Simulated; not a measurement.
# Br6Ga6Sc, r2SCAN: a self-consistent calculation at fixed positions

Program: an electronic-structure code (development build), plane waves with its own PAW datasets. The cell is a known structure type with other elements put in, at an estimated volume. It was generated, and needn't be a real material.

## Input

Lengths are in Å, energies in eV and positions fractional. Keys for the starting density, mixing and convergence are left out.

```yaml
crystal:
  lattice:
    - [0.0, 0.0, 5.939498]
    - [4.998594, -5.106498, 2.969749]
    - [4.998594, 5.106498, -2.969749]
  atoms:
    - { symbol: Br, position: [0.5, 0.757, 0.757] }
    - { symbol: Br, position: [0.5, 0.243, 0.243] }
    - { symbol: Ga, position: [0.335, 0.165, 0.835] }
    - { symbol: Ga, position: [0.665, 0.835, 0.165] }
    - { symbol: Ga, position: [0.0, 0.336, 0.336] }
    - { symbol: Ga, position: [0.0, 0.664, 0.664] }
    - { symbol: Sc, position: [0.0, 0.0, 0.0] }
    - { symbol: Ga, position: [0.345, 0.655, 0.345] }
    - { symbol: Ga, position: [0.655, 0.345, 0.655] }
    - { symbol: Br, position: [0.5, 0.0, 0.5] }
    - { symbol: Br, position: [0.0, 0.0, 0.5] }
    - { symbol: Br, position: [0.5, 0.5, 0.0] }
    - { symbol: Br, position: [0.0, 0.5, 0.0] }
kpoints:
  mp_grid: { grid: [4, 3, 3], shift: [0.5, 0.5, 0.5] }
magnetization:
  spin_polarized: false
scf:
  occupations: { method: fermi_dirac, width: 0.1305 }
  lower_state_search: "off"
hamiltonian:
  pseudopotentials: { kind: paw }
  xc: r2scan
basis:
  ecutwfc: 500
```

## Result

- Free energy: -41635.6225 eV per cell, -3202.7402 eV per atom (its zero depends on the PAW datasets)
- Energy extrapolated to zero smearing: -41635.3866 eV per cell
- Valence electrons: 131
- k-points at the start of the run: 12
- Spin: not polarised

Electrons near each atom are the smooth valence density's integral over a sphere (radii in Å: Br 1.40, Ga 1.40, Sc 1.40). The spheres may overlap, only waves up to 11 Å⁻¹ are summed, and the values aren't ionic charges.

| Atom | Electrons |
|---|---|
| Br 1 | 6.18 |
| Br 2 | 6.18 |
| Ga 3 | 11.65 |
| Ga 4 | 11.65 |
| Ga 5 | 11.62 |
| Ga 6 | 11.62 |
| Sc 7 | 9.12 |
| Ga 8 | 11.63 |
| Ga 9 | 11.63 |
| Br 10 | 6.19 |
| Br 11 | 6.19 |
| Br 12 | 6.19 |
| Br 13 | 6.19 |

Long-wave Fourier components of the smooth valence density, as its integral over the cell times exp(-iG·r), in electrons:

| h k l | d, Å | Re | Im |
|---|---|---|---|
| 0 0 1 | 7.144 | -3.45 | 0.00 |
| 0 1 0 | 7.144 | -3.45 | 0.00 |
| 1 0 0 | 5.134 | -3.47 | 0.00 |
| 1 1 -1 | 5.134 | -3.47 | 0.00 |
| 0 1 -1 | 5.106 | 1.45 | 0.00 |
| 1 0 -1 | 5.106 | -3.43 | 0.00 |
| 1 1 0 | 5.106 | -3.43 | 0.00 |
| 0 1 1 | 4.999 | 11.4 | 0.00 |
| 1 0 1 | 3.611 | -1.25 | 0.00 |
| 1 1 -2 | 3.611 | -1.23 | 0.00 |
| 1 2 -1 | 3.611 | -1.23 | 0.00 |
| 1 -1 0 | 3.611 | -1.25 | 0.00 |
| 1 0 -2 | 3.582 | -15.8 | 0.00 |
| 1 1 1 | 3.582 | -15.8 | 0.00 |

This state isn't known to be the ground state.
